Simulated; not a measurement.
# FeSr, a composed functional: a self-consistent calculation at fixed positions

Program: an electronic-structure code (development build), plane waves with its own PAW datasets. The system is an isolated atom, molecule or cluster in a periodic box.

## Input

Lengths are in Å, energies in eV and positions fractional. Keys for the starting density, mixing and convergence are left out.

```yaml
crystal:
  lattice:
    - [10.262693, 0.0, 0.0]
    - [0.0, 11.406908, 0.0]
    - [0.0, 0.0, 14.806256]
  atoms:
    - { symbol: Fe, position: [0.750462, 0.292964, 0.351308] }
    - { symbol: Sr, position: [0.819061, 0.423434, 0.623952] }
kpoints:
  mp_grid: { grid: [1, 1, 1], shift: [0.0, 0.0, 0.0] }
magnetization:
  spin_polarized: false
scf:
  occupations: { method: fermi_dirac }
  lower_state_search: "off"
hamiltonian:
  pseudopotentials: { kind: paw }
  xc: { exchange: b88, correlation: pbe }
basis:
  ecutwfc: 420
```

## Result

- Free energy: -8036.8878 eV per cell, -4018.4439 eV per atom (its zero depends on the PAW datasets)
- Energy extrapolated to zero smearing: -8036.5079 eV per cell
- Valence electrons: 26
- k-points at the start of the run: 1
- Spin: not polarised

Electrons near each atom are the smooth valence density's integral over a sphere (radii in Å: Fe 1.40, Sr 1.40). The spheres may overlap, only waves up to 11 Å⁻¹ are summed, and the values aren't ionic charges.

| Atom | Electrons |
|---|---|
| Fe 1 | 14.83 |
| Sr 2 | 7.86 |

Long-wave Fourier components of the smooth valence density, as its integral over the cell times exp(-iG·r), in electrons:

| h k l | d, Å | Re | Im |
|---|---|---|---|
| 0 0 1 | 14.806 | -16.1 | -6.25 |
| 0 1 0 | 11.407 | -12.2 | -19.3 |
| 1 0 0 | 10.263 | 3.78 | 23.6 |
| 0 1 1 | 9.036 | -1.23 | 9.67 |
| 0 1 -1 | 9.036 | 17.0 | 13.8 |
| 1 0 1 | 8.435 | 4.31 | -12.2 |
| 1 0 -1 | 8.435 | -9.45 | -17.1 |
| 1 1 0 | 7.629 | 15.0 | -12.4 |
| 1 -1 0 | 7.629 | -21.1 | -9.05 |
| 0 0 2 | 7.403 | -4.23 | 6.30 |
| 1 1 1 | 6.782 | -6.50 | -3.17 |
| 1 1 -1 | 6.782 | -11.2 | 19.3 |
| 1 -1 1 | 6.782 | 13.3 | 12.9 |
| 1 -1 -1 | 6.782 | 12.8 | -1.28 |

This state isn't known to be the ground state.
